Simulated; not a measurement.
# Cu4V4Ba2, LDA: a self-consistent calculation at fixed positions

Program: an electronic-structure code (development build), plane waves with its own PAW datasets. The cell is a known structure type with other elements put in, at an estimated volume. It was generated, and needn't be a real material.

## Input

Lengths are in Å, energies in eV and positions fractional. Keys for the starting density, mixing and convergence are left out.

```yaml
crystal:
  lattice:
    - [4.30662958, 0.0, 0.0]
    - [0.0, 4.30662958, 0.0]
    - [0.0, 0.0, 10.40386108]
  atoms:
    - { symbol: Cu, position: [0.0, 0.5, 0.866], spin: 1.0 }
    - { symbol: Cu, position: [0.5, 0.0, 0.134], spin: 1.0 }
    - { symbol: V, position: [0.0, 0.5, 0.614], spin: 2.0 }
    - { symbol: V, position: [0.5, 0.0, 0.386], spin: 2.0 }
    - { symbol: Ba, position: [0.0, 0.5, 0.248] }
    - { symbol: Ba, position: [0.5, 0.0, 0.752] }
    - { symbol: Cu, position: [0.0, 0.0, 0.5], spin: 1.0 }
    - { symbol: Cu, position: [0.5, 0.5, 0.5], spin: 1.0 }
    - { symbol: V, position: [0.0, 0.0, 0.0], spin: 2.0 }
    - { symbol: V, position: [0.5, 0.5, 0.0], spin: 2.0 }
kpoints:
  mp_grid: { grid: [4, 4, 2], shift: [0.5, 0.5, 0.0] }
magnetization:
  spin_polarized: true
scf:
  occupations: { method: fermi_dirac }
hamiltonian:
  pseudopotentials: { kind: paw }
  xc: lda
basis:
  ecutwfc: 420
```

## Result

- Free energy: -49216.6785 eV per cell, -4921.6678 eV per atom (its zero depends on the PAW datasets)
- Energy extrapolated to zero smearing: -49216.4665 eV per cell
- Valence electrons: 148
- k-points at the start of the run: 16 (the crystal's symmetry wasn't imposed)
- Spin: collinear
- Total spin moment of the cell: about 0.0 μB

Electrons near each atom are the smooth valence density's integral over a sphere (radii in Å: Cu 1.40, V 1.40, Ba 1.40). The spheres may overlap, only waves up to 11 Å⁻¹ are summed, and the values aren't ionic charges. The spin moments are the program's own, from other spheres that don't overlap.

| Atom | Electrons | Spin moment, μB |
|---|---|---|
| Cu 1 | 18.69 | -0.01 |
| Cu 2 | 18.69 | 0.01 |
| V 3 | 12.12 | 1.75 |
| V 4 | 12.12 | -1.75 |
| Ba 5 | 7.46 | -0.01 |
| Ba 6 | 7.46 | 0.01 |
| Cu 7 | 18.74 | -0.01 |
| Cu 8 | 18.74 | 0.01 |
| V 9 | 12.03 | 1.86 |
| V 10 | 12.03 | -1.86 |

Long-wave Fourier components of the smooth valence density, as its integral over the cell times exp(-iG·r), in electrons:

| h k l | d, Å | Re | Im |
|---|---|---|---|
| 0 0 1 | 10.404 | -6.04 | 0.00 |
| 0 0 2 | 5.202 | 42.2 | 0.00 |
| 0 1 1 | 3.979 | 0.00 | -26.6 |
| 0 1 -1 | 3.979 | 0.00 | 26.6 |
| 1 0 1 | 3.979 | 0.00 | 26.6 |
| 1 0 -1 | 3.979 | 0.00 | -26.6 |
| 0 0 3 | 3.468 | -28.2 | 0.00 |
| 0 1 2 | 3.317 | 0.00 | -12.4 |
| 0 1 -2 | 3.317 | 0.00 | 12.4 |
| 1 0 2 | 3.317 | 0.00 | 12.4 |
| 1 0 -2 | 3.317 | 0.00 | -12.4 |
| 1 1 0 | 3.045 | -7.07 | 0.00 |
| 1 -1 0 | 3.045 | -7.07 | 0.00 |
| 1 1 1 | 2.923 | -19.4 | 0.00 |

This state isn't known to be the ground state.
